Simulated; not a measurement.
# Cd3Tm3Si3, a composed functional: a self-consistent calculation at fixed positions

Program: an electronic-structure code (development build), plane waves with its own PAW datasets. The cell is a known structure type with other elements put in, then strained and with its atoms displaced. It was generated, and needn't be a real material.

## Input

Lengths are in Å, energies in eV and positions fractional. Keys for the starting density, mixing and convergence are left out.

```yaml
crystal:
  lattice:
    - [3.708186, 6.366601, 0.039486]
    - [-3.686824, 6.354268, -0.008024]
    - [0.028956, 0.011071, 4.526237]
  atoms:
    - { symbol: Cd, position: [0.226294, 0.78711, 0.480618] }
    - { symbol: Cd, position: [0.746785, 0.977131, 0.522735] }
    - { symbol: Cd, position: [0.992631, 0.266345, 0.515331] }
    - { symbol: Tm, position: [0.581947, 0.436495, 0.956734] }
    - { symbol: Tm, position: [0.413012, 0.011872, 0.979499] }
    - { symbol: Tm, position: [0.987112, 0.601281, 0.012054] }
    - { symbol: Si, position: [0.67784, 0.672371, 0.493476] }
    - { symbol: Si, position: [0.336599, 0.343881, 0.47234] }
    - { symbol: Si, position: [0.016897, 0.984966, 0.037452] }
kpoints:
  mp_grid: { grid: [3, 3, 4], shift: [0.0, 0.0, 0.0] }
magnetization:
  spin_polarized: false
scf:
  occupations: { method: fermi_dirac, width: 0.0112 }
  lower_state_search: "off"
hamiltonian:
  pseudopotentials: { kind: paw }
  xc: { exchange: b88, correlation: none }
basis:
  ecutwfc: 420
```

## Result

- Free energy: -64983.3648 eV per cell, -7220.3739 eV per atom (its zero depends on the PAW datasets)
- Energy extrapolated to zero smearing: -64983.3469 eV per cell
- Valence electrons: 141
- k-points at the start of the run: 19
- Spin: not polarised

Electrons near each atom are the smooth valence density's integral over a sphere (radii in Å: Cd 1.40, Tm 1.40, Si 1.40). The spheres may overlap, only waves up to 11 Å⁻¹ are summed, and the values aren't ionic charges.

| Atom | Electrons |
|---|---|
| Cd 1 | 18.81 |
| Cd 2 | 18.85 |
| Cd 3 | 18.80 |
| Tm 4 | 20.81 |
| Tm 5 | 20.84 |
| Tm 6 | 20.86 |
| Si 7 | 3.32 |
| Si 8 | 3.16 |
| Si 9 | 3.23 |

Long-wave Fourier components of the smooth valence density, as its integral over the cell times exp(-iG·r), in electrons:

| h k l | d, Å | Re | Im |
|---|---|---|---|
| 1 0 0 | 6.402 | 5.42 | 1.94 |
| 0 1 0 | 6.384 | 5.03 | 5.37 |
| 1 1 0 | 6.360 | -1.49 | -2.34 |
| 0 0 1 | 4.526 | 4.28 | 6.99 |
| 1 0 1 | 3.720 | -31.1 | -6.88 |
| 0 1 -1 | 3.707 | -31.1 | 0.48 |
| 1 -1 0 | 3.697 | -25.7 | -11.5 |
| 1 1 1 | 3.696 | -20.0 | 2.03 |
| 2 1 0 | 3.684 | -29.2 | -0.58 |
| 1 1 -1 | 3.679 | -23.4 | -0.55 |
| 0 1 1 | 3.677 | -19.9 | 1.14 |
| 1 2 0 | 3.673 | -35.9 | 2.93 |
| 1 0 -1 | 3.672 | -20.3 | 6.02 |
| 2 0 0 | 3.201 | 18.4 | -0.38 |

This state isn't known to be the ground state.
